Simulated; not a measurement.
# NiSnF6, r2SCAN: a self-consistent calculation at fixed positions

Program: an electronic-structure code (development build), plane waves with its own PAW datasets. The cell is a slab in vacuum. It was generated, and needn't be a real material.

## Input

Lengths are in Å, energies in eV and positions fractional. Keys for the starting density, mixing and convergence are left out.

```yaml
crystal:
  lattice:
    - [7.484171, 0.0, 0.0]
    - [-0.047789, -5.099679, 0.0]
    - [0.0, 0.0, 19.38917763]
  atoms:
    - { symbol: Ni, position: [0.391312, 0.135568, 0.4602502] }
    - { symbol: Sn, position: [0.920314, 0.072649, 0.45704415] }
    - { symbol: F, position: [0.813568, 0.934135, 0.55449824] }
    - { symbol: F, position: [0.04124, 0.367575, 0.50077599] }
    - { symbol: F, position: [0.12981, 0.849277, 0.4497133] }
    - { symbol: F, position: [0.529177, 0.668427, 0.49611544] }
    - { symbol: F, position: [0.315807, 0.25613, 0.56161111] }
    - { symbol: F, position: [0.738179, 0.301501, 0.43838889] }
kpoints:
  mp_grid: { grid: [3, 4, 1], shift: [0.5, 0.5, 0.0] }
magnetization:
  spin_polarized: false
scf:
  occupations: { method: fermi_dirac }
  lower_state_search: "off"
hamiltonian:
  pseudopotentials: { kind: paw }
  xc: r2scan
efield:
  axis: 3
  dipole_correction: true
  amplitude: -0.084
basis:
  ecutwfc: 500
```

## Result

- Free energy: -16732.3585 eV per cell, -2091.5448 eV per atom (its zero depends on the PAW datasets)
- Energy extrapolated to zero smearing: -16732.1809 eV per cell
- Valence electrons: 74
- k-points at the start of the run: 6
- Spin: not polarised

Electrons near each atom are the smooth valence density's integral over a sphere (radii in Å: Ni 1.38, Sn 1.40, F 0.96). The spheres may overlap, only waves up to 11 Å⁻¹ are summed, and the values aren't ionic charges.

| Atom | Electrons |
|---|---|
| Ni 1 | 16.57 |
| Sn 2 | 12.60 |
| F 3 | 6.57 |
| F 4 | 6.69 |
| F 5 | 6.67 |
| F 6 | 6.49 |
| F 7 | 6.48 |
| F 8 | 6.74 |

Long-wave Fourier components of the smooth valence density, as the integral over the cell of the density times exp(-iG·r), in electrons:

| h k l | d, Å | Re | Im |
|---|---|---|---|
| 0 0 1 | 19.389 | -70.5 | -7.65 |
| 0 0 2 | 9.695 | 60.8 | 14.4 |
| 1 0 0 | 7.484 | 1.48 | -3.38 |
| 1 0 1 | 6.982 | -1.07 | 2.66 |
| 1 0 -1 | 6.982 | -1.52 | 4.21 |
| 0 0 3 | 6.463 | -46.5 | -19.6 |
| 1 0 2 | 5.924 | 0.68 | -2.29 |
| 1 0 -2 | 5.924 | 0.89 | -4.84 |
| 0 1 0 | 5.100 | 19.8 | -20.4 |
| 0 1 1 | 4.932 | -21.7 | 15.8 |
| 0 1 -1 | 4.932 | -15.5 | 22.7 |
| 1 0 3 | 4.891 | -0.64 | 2.37 |
| 1 0 -3 | 4.891 | 0.48 | 4.95 |
| 0 0 4 | 4.847 | 30.0 | 22.8 |

This state isn't known to be the ground state. Spin polarisation was switched off, and a magnetic state may lie much lower.
